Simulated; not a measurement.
# Cr2F6, a composed functional: a self-consistent calculation at fixed positions

Program: an electronic-structure code (development build), plane waves with its own PAW datasets. The cell is strained, with displaced atoms. It was generated, and needn't be a real material.

## Input

Lengths are in Å, energies in eV and positions fractional. Keys for the starting density, mixing and convergence are left out.

```yaml
crystal:
  lattice:
    - [4.693571, -0.098648, -0.101574]
    - [-2.471416, 1.364643, 4.280387]
    - [-2.261354, -3.940163, 0.064058]
  atoms:
    - { symbol: Cr, position: [0.988389, 0.960161, 8.5e-05] }
    - { symbol: Cr, position: [0.004654, 0.475466, 0.515535] }
    - { symbol: F, position: [0.161317, 0.759629, 0.266531] }
    - { symbol: F, position: [0.784843, 0.716046, 0.549509] }
    - { symbol: F, position: [0.525015, 0.789227, 0.898078] }
    - { symbol: F, position: [0.790064, 0.215132, 0.729989] }
    - { symbol: F, position: [0.157483, 0.233989, 0.401771] }
    - { symbol: F, position: [0.516436, 0.2846, 0.131235] }
kpoints:
  mp_grid: { grid: [5, 4, 5], shift: [0.0, 0.0, 0.0] }
magnetization:
  spin_polarized: false
scf:
  occupations: { method: methfessel_paxton, width: 0.0371 }
  lower_state_search: "off"
hamiltonian:
  pseudopotentials: { kind: paw }
  xc: { exchange: r2scan, correlation: pbesol }
basis:
  ecutwfc: 500
```

## Result

- Free energy: -11641.3717 eV per cell, -1455.1715 eV per atom (its zero depends on the PAW datasets)
- Energy extrapolated to zero smearing: -11641.3717 eV per cell
- Valence electrons: 70
- k-points at the start of the run: 51
- Spin: not polarised

Electrons near each atom are the smooth valence density's integral over a sphere (radii in Å: Cr 1.40, F 0.96). The spheres may overlap, only waves up to 11 Å⁻¹ are summed, and the values aren't ionic charges.

| Atom | Electrons |
|---|---|
| Cr 1 | 15.22 |
| Cr 2 | 14.68 |
| F 3 | 6.85 |
| F 4 | 6.78 |
| F 5 | 6.88 |
| F 6 | 6.81 |
| F 7 | 6.81 |
| F 8 | 6.83 |

Long-wave Fourier components of the smooth valence density, as its integral over the cell times exp(-iG·r), in electrons:

| h k l | d, Å | Re | Im |
|---|---|---|---|
| 0 1 0 | 4.231 | 0.99 | 0.96 |
| 1 -1 0 | 3.958 | 0.74 | -0.45 |
| 0 0 1 | 3.812 | -3.14 | -1.48 |
| 1 0 -1 | 3.742 | 2.38 | 1.85 |
| 1 -1 -1 | 3.429 | 22.9 | 0.87 |
| 1 0 0 | 3.401 | 17.2 | 3.51 |
| 0 1 -1 | 3.364 | 21.0 | 3.01 |
| 1 -2 0 | 2.557 | 13.6 | -2.31 |
| 0 1 1 | 2.493 | 15.6 | 4.18 |
| 1 1 -1 | 2.429 | 14.7 | 7.07 |
| 1 -1 1 | 2.356 | -0.52 | -4.91 |
| 2 -1 -1 | 2.343 | 0.92 | -3.22 |
| 1 0 -2 | 2.271 | 4.32 | 1.64 |
| 1 -2 -1 | 2.180 | -0.17 | 1.35 |

This state isn't known to be the ground state.
